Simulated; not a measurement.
# Lu2Sr2Cu2S5Se, r2SCAN: a self-consistent calculation at fixed positions

Program: an electronic-structure code (development build), plane waves with its own PAW datasets. The cell is a crystal's, with a point defect. It was generated, and needn't be a real material.

## Input

Lengths are in Å, energies in eV and positions fractional. Keys for the starting density, mixing and convergence are left out.

```yaml
crystal:
  lattice:
    - [3.944516, 0.009567, 0.06216]
    - [1.956418, -6.35609, 0.111878]
    - [-0.159263, 0.125037, -9.856167]
  atoms:
    - { symbol: Lu, position: [0.955015, 0.020545, 0.981953] }
    - { symbol: Lu, position: [0.964125, 0.00167, 0.504573] }
    - { symbol: Sr, position: [0.715629, 0.489036, 0.740639] }
    - { symbol: Sr, position: [0.281243, 0.477873, 0.247922] }
    - { symbol: Cu, position: [0.423703, 0.056072, 0.737073] }
    - { symbol: Cu, position: [0.540675, 0.95335, 0.260263] }
    - { symbol: S, position: [0.402429, 0.257714, 0.933329] }
    - { symbol: S, position: [0.674748, 0.724012, 0.443109] }
    - { symbol: S, position: [0.619222, 0.75964, 0.033748] }
    - { symbol: S, position: [0.364827, 0.282096, 0.558625] }
    - { symbol: Se, position: [0.093922, 0.847811, 0.763716] }
    - { symbol: S, position: [0.920166, 0.15433, 0.223634] }
kpoints:
  mp_grid: { grid: [5, 3, 2], shift: [0.0, 0.0, 0.5] }
magnetization:
  spin_polarized: false
scf:
  occupations: { method: fermi_dirac }
  lower_state_search: "off"
hamiltonian:
  pseudopotentials: { kind: paw }
  xc: r2scan
basis:
  ecutwfc: 500
```

## Result

- Free energy: -59887.3241 eV per cell, -4990.6103 eV per atom (its zero depends on the PAW datasets)
- Energy extrapolated to zero smearing: -59887.3240 eV per cell
- Valence electrons: 154
- k-points at the start of the run: 15
- Spin: not polarised

Electrons near each atom are the smooth valence density's integral over a sphere (radii in Å: Lu 1.40, Sr 1.40, Cu 1.40, S 1.32, Se 1.40). The spheres may overlap, only waves up to 11 Å⁻¹ are summed, and the values aren't ionic charges.

| Atom | Electrons |
|---|---|
| Lu 1 | 23.32 |
| Lu 2 | 22.92 |
| Sr 3 | 8.06 |
| Sr 4 | 8.00 |
| Cu 5 | 19.02 |
| Cu 6 | 18.65 |
| S 7 | 5.60 |
| S 8 | 5.46 |
| S 9 | 5.44 |
| S 10 | 5.49 |
| Se 11 | 15.58 |
| S 12 | 5.57 |

Long-wave Fourier components of the smooth valence density, as its integral over the cell times exp(-iG·r), in electrons:

| h k l | d, Å | Re | Im |
|---|---|---|---|
| 0 0 1 | 9.850 | -0.78 | 14.3 |
| 0 1 0 | 6.359 | 72.0 | 2.03 |
| 0 1 -1 | 5.406 | -1.17 | -9.61 |
| 0 1 1 | 5.282 | 2.17 | 6.11 |
| 0 0 2 | 4.925 | -9.70 | 4.28 |
| 0 1 -2 | 3.943 | 14.4 | -10.8 |
| 0 1 2 | 3.847 | 5.51 | -2.67 |
| 1 0 0 | 3.772 | 9.07 | 2.19 |
| 1 1 0 | 3.760 | 13.2 | 8.83 |
| 1 1 -1 | 3.558 | 1.79 | -13.1 |
| 1 0 -1 | 3.550 | -9.62 | -9.18 |
| 1 0 1 | 3.496 | 13.0 | 10.6 |
| 1 1 1 | 3.469 | 6.58 | 11.4 |
| 0 0 3 | 3.283 | 2.64 | 0.58 |

This state isn't known to be the ground state.
